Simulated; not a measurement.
# TmNMn2I4, RPBE: a self-consistent calculation at fixed positions

Program: an electronic-structure code (development build), plane waves with its own PAW datasets. The cell is a stack of two films. It was generated, and needn't be a real material.

## Input

Lengths are in Å, energies in eV and positions fractional. Keys for the starting density, mixing and convergence are left out.

```yaml
crystal:
  lattice:
    - [3.790008, 0.000954, -0.006853]
    - [1.895828, 3.254627, -0.001361]
    - [-0.034735, 0.012088, 19.153247]
  atoms:
    - { symbol: Tm, position: [0.869786, 0.621066, 0.09635] }
    - { symbol: "N", position: [0.304786, 0.935027, 0.02927] }
    - { symbol: Mn, position: [0.339399, 0.75268, 0.337951] }
    - { symbol: Mn, position: [0.313123, 0.859134, 0.767925] }
    - { symbol: I, position: [0.776504, 0.035856, 0.438787] }
    - { symbol: I, position: [0.665699, 0.085195, 0.882123] }
    - { symbol: I, position: [0.006642, 0.456267, 0.234744] }
    - { symbol: I, position: [0.027672, 0.362655, 0.639086] }
kpoints:
  mp_grid: { grid: [6, 6, 1], shift: [0.0, 0.0, 0.5] }
magnetization:
  spin_polarized: false
scf:
  occupations: { method: fermi_dirac }
  lower_state_search: "off"
hamiltonian:
  pseudopotentials: { kind: paw }
  xc: rpbe
basis:
  ecutwfc: 420
```

## Result

- Free energy: -51197.8424 eV per cell, -6399.7303 eV per atom (its zero depends on the PAW datasets)
- Energy extrapolated to zero smearing: -51197.3648 eV per cell
- Valence electrons: 126
- k-points at the start of the run: 20
- Spin: not polarised

Electrons near each atom are the smooth valence density's integral over a sphere (radii in Å: Tm 1.40, N 1.02, Mn 1.40, I 1.40). The spheres may overlap, only waves up to 11 Å⁻¹ are summed, and the values aren't ionic charges.

| Atom | Electrons |
|---|---|
| Tm 1 | 20.94 |
| N 2 | 4.48 |
| Mn 3 | 14.00 |
| Mn 4 | 13.72 |
| I 5 | 15.05 |
| I 6 | 14.95 |
| I 7 | 15.19 |
| I 8 | 15.00 |

Long-wave Fourier components of the smooth valence density, as its integral over the cell times exp(-iG·r), in electrons:

| h k l | d, Å | Re | Im |
|---|---|---|---|
| 0 0 1 | 19.153 | 5.14 | -10.5 |
| 0 0 2 | 9.577 | -13.7 | 2.07 |
| 0 0 3 | 6.384 | 1.85 | -16.6 |
| 0 0 4 | 4.788 | -20.4 | -5.71 |
| 0 0 5 | 3.831 | -9.50 | -24.5 |
| 1 1 0 | 3.276 | -16.8 | -8.75 |
| 1 0 0 | 3.274 | 17.9 | 7.01 |
| 0 1 0 | 3.254 | 0.83 | 13.0 |
| 1 1 -1 | 3.230 | -19.4 | -8.66 |
| 1 0 -1 | 3.230 | -7.75 | 20.6 |
| 1 1 1 | 3.228 | -14.5 | 9.63 |
| 1 0 1 | 3.226 | 6.11 | -4.03 |
| 0 1 1 | 3.209 | 8.54 | 29.0 |
| 0 1 -1 | 3.208 | -19.0 | -10.9 |

This state isn't known to be the ground state.
